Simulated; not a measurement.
# Al2K2O4, r2SCAN: a self-consistent calculation at fixed positions

Program: an electronic-structure code (development build), plane waves with its own PAW datasets. The cell is strained, with displaced atoms. It was generated, and needn't be a real material.

## Input

Lengths are in Å, energies in eV and positions fractional. Keys for the starting density, mixing and convergence are left out.

```yaml
crystal:
  lattice:
    - [-0.001808, 3.9588, 3.948759]
    - [3.951668, 0.002128, 3.944823]
    - [3.951317, 3.954513, 0.002479]
  atoms:
    - { symbol: Al, position: [0.102966, 0.118787, 0.131963] }
    - { symbol: Al, position: [0.882635, 0.865705, 0.872721] }
    - { symbol: K, position: [0.392123, 0.391524, 0.366035] }
    - { symbol: K, position: [0.581758, 0.643456, 0.626896] }
    - { symbol: O, position: [0.963933, 0.010608, 0.997454] }
    - { symbol: O, position: [0.517469, 0.00684, 0.992791] }
    - { symbol: O, position: [0.015239, 0.976345, 0.504896] }
    - { symbol: O, position: [0.983057, 0.502463, 0.990524] }
kpoints:
  mp_grid: { grid: [4, 4, 4], shift: [0.5, 0.5, 0.0] }
magnetization:
  spin_polarized: false
scf:
  occupations: { method: fermi_dirac }
  lower_state_search: "off"
hamiltonian:
  pseudopotentials: { kind: paw }
  xc: r2scan
basis:
  ecutwfc: 500
```

## Result

- Free energy: -6450.7059 eV per cell, -806.3382 eV per atom (its zero depends on the PAW datasets)
- Energy extrapolated to zero smearing: -6450.7059 eV per cell
- Valence electrons: 48
- k-points at the start of the run: 32
- Spin: not polarised

Electrons near each atom are the smooth valence density's integral over a sphere (radii in Å: Al 1.40, K 1.40, O 0.95). The spheres may overlap, only waves up to 11 Å⁻¹ are summed, and the values aren't ionic charges.

| Atom | Electrons |
|---|---|
| Al 1 | 4.36 |
| Al 2 | 6.03 |
| K 3 | 7.81 |
| K 4 | 7.81 |
| O 5 | 5.92 |
| O 6 | 5.83 |
| O 7 | 5.90 |
| O 8 | 5.89 |

Long-wave Fourier components of the smooth valence density, as the integral over the cell of the density times exp(-iG·r), in electrons:

| h k l | d, Å | Re | Im |
|---|---|---|---|
| 1 0 0 | 4.566 | 1.97 | 1.13 |
| 1 1 1 | 4.564 | -5.01 | 0.45 |
| 0 1 0 | 4.560 | 3.61 | 1.43 |
| 0 0 1 | 4.560 | 3.87 | 0.64 |
| 1 0 1 | 3.956 | 1.83 | 3.42 |
| 0 1 1 | 3.952 | -0.51 | -1.08 |
| 1 1 0 | 3.946 | 2.39 | 1.42 |
| 1 -1 0 | 2.797 | 9.37 | 1.72 |
| 2 1 1 | 2.796 | -9.69 | -0.77 |
| 1 1 2 | 2.795 | -9.82 | -0.02 |
| 1 0 -1 | 2.793 | 9.68 | 2.72 |
| 1 2 1 | 2.792 | -9.70 | 1.99 |
| 0 1 -1 | 2.791 | 9.88 | -2.40 |
| 2 0 1 | 2.386 | 10.4 | 3.53 |

This state isn't known to be the ground state.
